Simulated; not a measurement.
# Nd2Ba2Fe4O10, PBE: a self-consistent calculation at fixed positions

Program: an electronic-structure code (development build), plane waves with its own PAW datasets. The cell is strained, with displaced atoms. It was generated, and needn't be a real material.

## Input

Lengths are in Å, energies in eV and positions fractional. Keys for the starting density, mixing and convergence are left out.

```yaml
crystal:
  lattice:
    - [3.928038, -0.020532, -0.034623]
    - [-0.040946, 7.864656, -0.016337]
    - [-0.066713, -0.015785, 7.583874]
  atoms:
    - { symbol: Nd, position: [0.028788, 0.993025, 0.508371] }
    - { symbol: Nd, position: [0.97648, 0.500862, 0.504791] }
    - { symbol: Ba, position: [0.012943, 0.003871, 0.996235] }
    - { symbol: Ba, position: [0.983694, 0.497478, 0.987476] }
    - { symbol: Fe, position: [0.501587, 0.251457, 0.2784] }
    - { symbol: Fe, position: [0.495979, 0.735704, 0.24574] }
    - { symbol: Fe, position: [0.495685, 0.239176, 0.737921] }
    - { symbol: Fe, position: [0.524509, 0.756454, 0.743339] }
    - { symbol: O, position: [0.519355, 0.258739, 0.000736] }
    - { symbol: O, position: [0.496083, 0.740609, 0.018552] }
    - { symbol: O, position: [0.490771, 0.004776, 0.304747] }
    - { symbol: O, position: [0.499038, 0.493577, 0.301427] }
    - { symbol: O, position: [0.498924, 0.998255, 0.692323] }
    - { symbol: O, position: [0.477557, 0.493781, 0.670367] }
    - { symbol: O, position: [0.980527, 0.257329, 0.295212] }
    - { symbol: O, position: [0.013327, 0.757756, 0.313917] }
    - { symbol: O, position: [0.006943, 0.27794, 0.694851] }
    - { symbol: O, position: [0.022833, 0.757948, 0.698737] }
kpoints:
  mp_grid: { grid: [5, 3, 3], shift: [0.0, 0.5, 0.5] }
magnetization:
  spin_polarized: false
scf:
  occupations: { method: fermi_dirac }
  lower_state_search: "off"
hamiltonian:
  pseudopotentials: { kind: paw }
  xc: pbe
basis:
  ecutwfc: 420
```

## Result

- Free energy: -50164.6490 eV per cell, -2786.9249 eV per atom (its zero depends on the PAW datasets)
- Energy extrapolated to zero smearing: -50163.9047 eV per cell
- Valence electrons: 172
- k-points at the start of the run: 23
- Spin: not polarised

Electrons near each atom are the smooth valence density's integral over a sphere (radii in Å: Nd 1.40, Ba 1.40, Fe 1.40, O 0.95). The spheres may overlap, only waves up to 11 Å⁻¹ are summed, and the values aren't ionic charges.

| Atom | Electrons |
|---|---|
| Nd 1 | 11.59 |
| Nd 2 | 11.63 |
| Ba 3 | 7.39 |
| Ba 4 | 7.42 |
| Fe 5 | 16.26 |
| Fe 6 | 16.49 |
| Fe 7 | 16.13 |
| Fe 8 | 16.01 |
| O 9 | 5.61 |
| O 10 | 5.71 |
| O 11 | 5.63 |
| O 12 | 5.67 |
| O 13 | 5.70 |
| O 14 | 5.65 |
| O 15 | 5.65 |
| O 16 | 5.64 |
| O 17 | 5.66 |
| O 18 | 5.67 |

Long-wave Fourier components of the smooth valence density, as the integral over the cell of the density times exp(-iG·r), in electrons:

| h k l | d, Å | Re | Im |
|---|---|---|---|
| 0 1 0 | 7.864 | -1.26 | -0.31 |
| 0 0 1 | 7.583 | -16.6 | 0.93 |
| 0 1 -1 | 5.471 | -0.04 | -0.30 |
| 0 1 1 | 5.447 | 0.18 | 4.69 |
| 0 2 0 | 3.932 | -33.5 | 1.64 |
| 1 0 0 | 3.927 | -34.3 | -0.08 |
| 0 0 2 | 3.792 | -43.3 | -2.07 |
| 1 -1 0 | 3.529 | -0.71 | -3.91 |
| 1 0 -1 | 3.513 | -11.9 | -0.60 |
| 1 1 0 | 3.499 | 0.17 | -2.06 |
| 0 2 -1 | 3.497 | -11.1 | -3.24 |
| 0 2 1 | 3.485 | -16.9 | -0.77 |
| 1 0 1 | 3.463 | -12.5 | 3.50 |
| 0 1 -2 | 3.421 | -5.37 | -0.59 |

This state isn't known to be the ground state. Spin polarisation was switched off, and a magnetic state may lie much lower.
